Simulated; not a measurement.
# HoClO4I2, r2SCAN: a self-consistent calculation at fixed positions

Program: an electronic-structure code (development build), plane waves with its own PAW datasets. The cell is a known structure type with other elements put in, then strained and with its atoms displaced. It was generated, and needn't be a real material.

## Input

Lengths are in Å, energies in eV and positions fractional. Keys for the starting density, mixing and convergence are left out.

```yaml
crystal:
  lattice:
    - [4.06769, 0.022374, -0.010659]
    - [0.022374, 4.072569, -0.021186]
    - [-0.024603, -0.048903, 9.280975]
  atoms:
    - { symbol: Ho, position: [0.988265, 0.987725, 0.999289] }
    - { symbol: Cl, position: [0.984154, 0.007061, 0.498608] }
    - { symbol: O, position: [0.507628, 0.996664, 0.848127] }
    - { symbol: O, position: [0.997064, 0.506874, 0.851399] }
    - { symbol: O, position: [0.509385, 0.009988, 0.142941] }
    - { symbol: O, position: [0.983883, 0.49604, 0.154991] }
    - { symbol: I, position: [0.48629, 0.500983, 0.717987] }
    - { symbol: I, position: [0.505071, 0.506071, 0.27979] }
kpoints:
  mp_grid: { grid: [5, 5, 2], shift: [0.0, 0.5, 0.0] }
magnetization:
  spin_polarized: false
scf:
  occupations: { method: fermi_dirac }
  lower_state_search: standard
hamiltonian:
  pseudopotentials: { kind: paw }
  xc: r2scan
basis:
  ecutwfc: 500
```

## Result

- Free energy: -29737.1710 eV per cell, -3717.1464 eV per atom (its zero depends on the PAW datasets)
- Energy extrapolated to zero smearing: -29736.9258 eV per cell
- Valence electrons: 86
- k-points at the start of the run: 26
- Spin: not polarised

Electrons near each atom are the smooth valence density's integral over a sphere (radii in Å: Ho 1.40, Cl 1.28, O 0.95, I 1.40). The spheres may overlap, only waves up to 11 Å⁻¹ are summed, and the values aren't ionic charges.

| Atom | Electrons |
|---|---|
| Ho 1 | 18.75 |
| Cl 2 | 6.09 |
| O 3 | 5.51 |
| O 4 | 5.52 |
| O 5 | 5.52 |
| O 6 | 5.52 |
| I 7 | 14.72 |
| I 8 | 14.73 |

Long-wave Fourier components of the smooth valence density, as its integral over the cell times exp(-iG·r), in electrons:

| h k l | d, Å | Re | Im |
|---|---|---|---|
| 0 0 1 | 9.280 | 20.8 | 0.05 |
| 0 0 2 | 4.640 | -8.55 | -0.12 |
| 0 1 0 | 4.072 | -3.60 | 1.43 |
| 1 0 0 | 4.067 | -3.64 | 2.17 |
| 0 1 -1 | 3.743 | 15.8 | 0.89 |
| 1 0 -1 | 3.732 | 13.3 | 1.60 |
| 1 0 1 | 3.718 | 16.7 | 1.33 |
| 0 1 1 | 3.715 | 15.2 | 1.51 |
| 0 0 3 | 3.094 | 4.05 | 0.13 |
| 0 1 -2 | 3.077 | 37.3 | 0.30 |
| 1 0 -2 | 3.067 | 35.6 | 0.84 |
| 1 0 2 | 3.051 | 35.2 | 2.26 |
| 0 1 2 | 3.045 | 35.5 | 0.69 |
| 1 1 0 | 2.894 | 18.2 | 2.48 |

This state isn't known to be the ground state.
